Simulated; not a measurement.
# Cr2N2, r2SCAN +U: a self-consistent calculation at fixed positions

Program: an electronic-structure code (development build), plane waves with its own PAW datasets. The cell is a known structure type with other elements put in, at an estimated volume. It was generated, and needn't be a real material.

## Input

Lengths are in Å, energies in eV and positions fractional. Keys for the starting density, mixing and convergence are left out.

```yaml
crystal:
  lattice:
    - [4.20675398, 2.10337699, 2.10337699]
    - [2.10337699, 4.20675398, 2.10337699]
    - [2.10337699, 2.10337699, 4.20675398]
  atoms:
    - { symbol: Cr, position: [0.0, 0.0, 0.0], spin: 3.0 }
    - { symbol: Cr, position: [0.5, 0.5, 0.5], spin: -3.0 }
    - { symbol: "N", position: [0.25, 0.25, 0.25] }
    - { symbol: "N", position: [0.75, 0.75, 0.75] }
kpoints:
  mp_grid: { grid: [7, 7, 7], shift: [0.5, 0.5, 0.5] }
magnetization:
  spin_polarized: true
scf:
  occupations: { method: fermi_dirac }
hamiltonian:
  pseudopotentials: { kind: paw }
  xc: r2scan
  hubbard:
    projectors: all-electron-ortho-atomic
    sites: [{ species: Cr, l: d, u_eff: 6.63 }]
basis:
  ecutwfc: 500
```

## Result

- Free energy: -7530.9099 eV per cell, -1882.7275 eV per atom (its zero depends on the PAW datasets)
- Energy extrapolated to zero smearing: -7530.9099 eV per cell
- Valence electrons: 38
- k-points at the start of the run: 44
- Spin: collinear
- Total spin moment of the cell: about 0.0 μB

Electrons near each atom are the smooth valence density's integral over a sphere (radii in Å: Cr 1.40, N 1.02). The spheres may overlap, only waves up to 11 Å⁻¹ are summed, and the values aren't ionic charges. The spin moments are the program's own, from other spheres that don't overlap.

| Atom | Electrons | Spin moment, μB |
|---|---|---|
| Cr 1 | 13.74 | 2.72 |
| Cr 2 | 13.74 | -2.72 |
| N 3 | 5.10 | 0.00 |
| N 4 | 5.10 | 0.00 |

Long-wave Fourier components of the smooth valence density, as its integral over the cell times exp(-iG·r), in electrons:

| h k l | d, Å | Re | Im |
|---|---|---|---|
| 1 0 1 | 2.429 | 10.2 | 0.00 |
| 0 1 1 | 2.429 | 10.2 | 0.00 |
| 1 1 0 | 2.429 | 10.2 | 0.00 |
| 2 2 2 | 2.429 | 10.2 | 0.00 |
| 1 1 2 | 2.103 | 18.6 | 0.00 |
| 1 2 1 | 2.103 | 18.6 | 0.00 |
| 2 1 1 | 2.103 | 18.6 | 0.00 |
| 0 1 -1 | 1.487 | 10.9 | 0.00 |
| 1 -1 0 | 1.487 | 10.9 | 0.00 |
| 2 3 3 | 1.487 | 10.9 | 0.00 |
| 3 2 3 | 1.487 | 10.9 | 0.00 |
| 1 0 -1 | 1.487 | 10.9 | 0.00 |
| 3 3 2 | 1.487 | 10.9 | 0.00 |
| 0 0 2 | 1.268 | 5.36 | 0.00 |

This state isn't known to be the ground state.
